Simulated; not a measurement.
# Lu2Al2Ge2H2, PBE: a self-consistent calculation at fixed positions

Program: an electronic-structure code (development build), plane waves with its own PAW datasets. The cell is a known structure type with other elements put in, at an estimated volume. It was generated, and needn't be a real material.

## Input

Lengths are in Å, energies in eV and positions fractional. Keys for the starting density, mixing and convergence are left out.

```yaml
crystal:
  lattice:
    - [4.016679, 0.0, 0.0]
    - [0.0, 4.016679, 0.0]
    - [0.0, 0.0, 7.79299]
  atoms:
    - { symbol: Lu, position: [0.25, 0.25, 0.15473] }
    - { symbol: Lu, position: [0.75, 0.75, 0.84527] }
    - { symbol: Al, position: [0.75, 0.25, 0.5] }
    - { symbol: Al, position: [0.25, 0.75, 0.5] }
    - { symbol: Ge, position: [0.25, 0.25, 0.65441] }
    - { symbol: Ge, position: [0.75, 0.75, 0.34559] }
    - { symbol: H, position: [0.75, 0.25, 0.0] }
    - { symbol: H, position: [0.25, 0.75, 0.0] }
kpoints:
  mp_grid: { grid: [5, 5, 3], shift: [0.5, 0.5, 0.5] }
magnetization:
  spin_polarized: false
scf:
  occupations: { method: methfessel_paxton, width: 0.1791 }
  lower_state_search: "off"
hamiltonian:
  pseudopotentials: { kind: paw }
  xc: pbe
basis:
  ecutwfc: 420
```

## Result

- Free energy: -39162.5191 eV per cell, -4895.3149 eV per atom (its zero depends on the PAW datasets)
- Energy extrapolated to zero smearing: -39162.5191 eV per cell
- Valence electrons: 86
- k-points at the start of the run: 12
- Spin: not polarised

Electrons near each atom are the smooth valence density's integral over a sphere (radii in Å: Lu 1.40, Al 1.40, Ge 1.40, H 0.66). The spheres may overlap, only waves up to 11 Å⁻¹ are summed, and the values aren't ionic charges.

| Atom | Electrons |
|---|---|
| Lu 1 | 22.72 |
| Lu 2 | 22.72 |
| Al 3 | 2.65 |
| Al 4 | 2.65 |
| Ge 5 | 13.48 |
| Ge 6 | 13.48 |
| H 7 | 0.65 |
| H 8 | 0.65 |

Long-wave Fourier components of the smooth valence density, as its integral over the cell times exp(-iG·r), in electrons:

| h k l | d, Å | Re | Im |
|---|---|---|---|
| 0 0 1 | 7.793 | 8.52 | 0.00 |
| 0 0 2 | 3.897 | -18.3 | 0.00 |
| 0 1 1 | 3.570 | -13.4 | 0.00 |
| 0 1 -1 | 3.570 | 13.4 | 0.00 |
| 1 0 1 | 3.570 | -13.4 | 0.00 |
| 1 0 -1 | 3.570 | 13.4 | 0.00 |
| 1 1 0 | 2.840 | -49.9 | 0.00 |
| 1 -1 0 | 2.840 | 49.9 | 0.00 |
| 0 1 2 | 2.797 | -47.9 | 0.00 |
| 0 1 -2 | 2.797 | 47.9 | 0.00 |
| 1 0 2 | 2.797 | -47.9 | 0.00 |
| 1 0 -2 | 2.797 | 47.9 | 0.00 |
| 1 1 1 | 2.668 | -6.94 | 0.00 |
| 1 1 -1 | 2.668 | -6.94 | 0.00 |

This state isn't known to be the ground state.
